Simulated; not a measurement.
# Lu2Cr2As2O2, r2SCAN: a self-consistent calculation at fixed positions

Program: an electronic-structure code (development build), plane waves with its own PAW datasets. The cell is a known structure type with other elements put in, at an estimated volume. It was generated, and needn't be a real material.

## Input

Lengths are in Å, energies in eV and positions fractional. Keys for the starting density, mixing and convergence are left out.

```yaml
crystal:
  lattice:
    - [3.819096, 0.0, 0.0]
    - [0.0, 3.819096, 0.0]
    - [0.0, 0.0, 8.538614]
  atoms:
    - { symbol: Lu, position: [0.25, 0.25, 0.1346] }
    - { symbol: Lu, position: [0.75, 0.75, 0.8654] }
    - { symbol: Cr, position: [0.75, 0.25, 0.5] }
    - { symbol: Cr, position: [0.25, 0.75, 0.5] }
    - { symbol: As, position: [0.25, 0.25, 0.6688] }
    - { symbol: As, position: [0.75, 0.75, 0.3312] }
    - { symbol: O, position: [0.75, 0.25, 0.0] }
    - { symbol: O, position: [0.25, 0.75, 0.0] }
kpoints:
  mp_grid: { grid: [5, 5, 2], shift: [0.0, 0.0, 0.0] }
magnetization:
  spin_polarized: false
scf:
  occupations: { method: gaussian, width: 0.013 }
  lower_state_search: "off"
hamiltonian:
  pseudopotentials: { kind: paw }
  xc: r2scan
basis:
  ecutwfc: 500
```

## Result

- Free energy: -47128.1198 eV per cell, -5891.0150 eV per atom (its zero depends on the PAW datasets)
- Energy extrapolated to zero smearing: -47128.1192 eV per cell
- Valence electrons: 120
- k-points at the start of the run: 12
- Spin: not polarised

Electrons near each atom are the smooth valence density's integral over a sphere (radii in Å: Lu 1.40, Cr 1.40, As 1.40, O 0.95). The spheres may overlap, only waves up to 11 Å⁻¹ are summed, and the values aren't ionic charges.

| Atom | Electrons |
|---|---|
| Lu 1 | 22.96 |
| Lu 2 | 22.96 |
| Cr 3 | 13.73 |
| Cr 4 | 13.73 |
| As 5 | 14.55 |
| As 6 | 14.55 |
| O 7 | 5.79 |
| O 8 | 5.79 |

Long-wave Fourier components of the smooth valence density, as its integral over the cell times exp(-iG·r), in electrons:

| h k l | d, Å | Re | Im |
|---|---|---|---|
| 0 0 1 | 8.539 | 2.62 | 0.00 |
| 0 0 2 | 4.269 | 15.7 | 0.00 |
| 0 1 1 | 3.486 | -8.48 | 0.00 |
| 0 1 -1 | 3.486 | 8.48 | 0.00 |
| 1 0 1 | 3.486 | -8.48 | 0.00 |
| 1 0 -1 | 3.486 | 8.48 | 0.00 |
| 0 1 2 | 2.846 | -49.7 | 0.00 |
| 0 1 -2 | 2.846 | 49.7 | 0.00 |
| 1 0 2 | 2.846 | -49.7 | 0.00 |
| 1 0 -2 | 2.846 | 49.7 | 0.00 |
| 0 0 3 | 2.846 | -17.2 | 0.00 |
| 1 1 0 | 2.700 | -25.1 | 0.00 |
| 1 -1 0 | 2.700 | 25.1 | 0.00 |
| 1 1 1 | 2.575 | -20.5 | 0.00 |

This state isn't known to be the ground state.
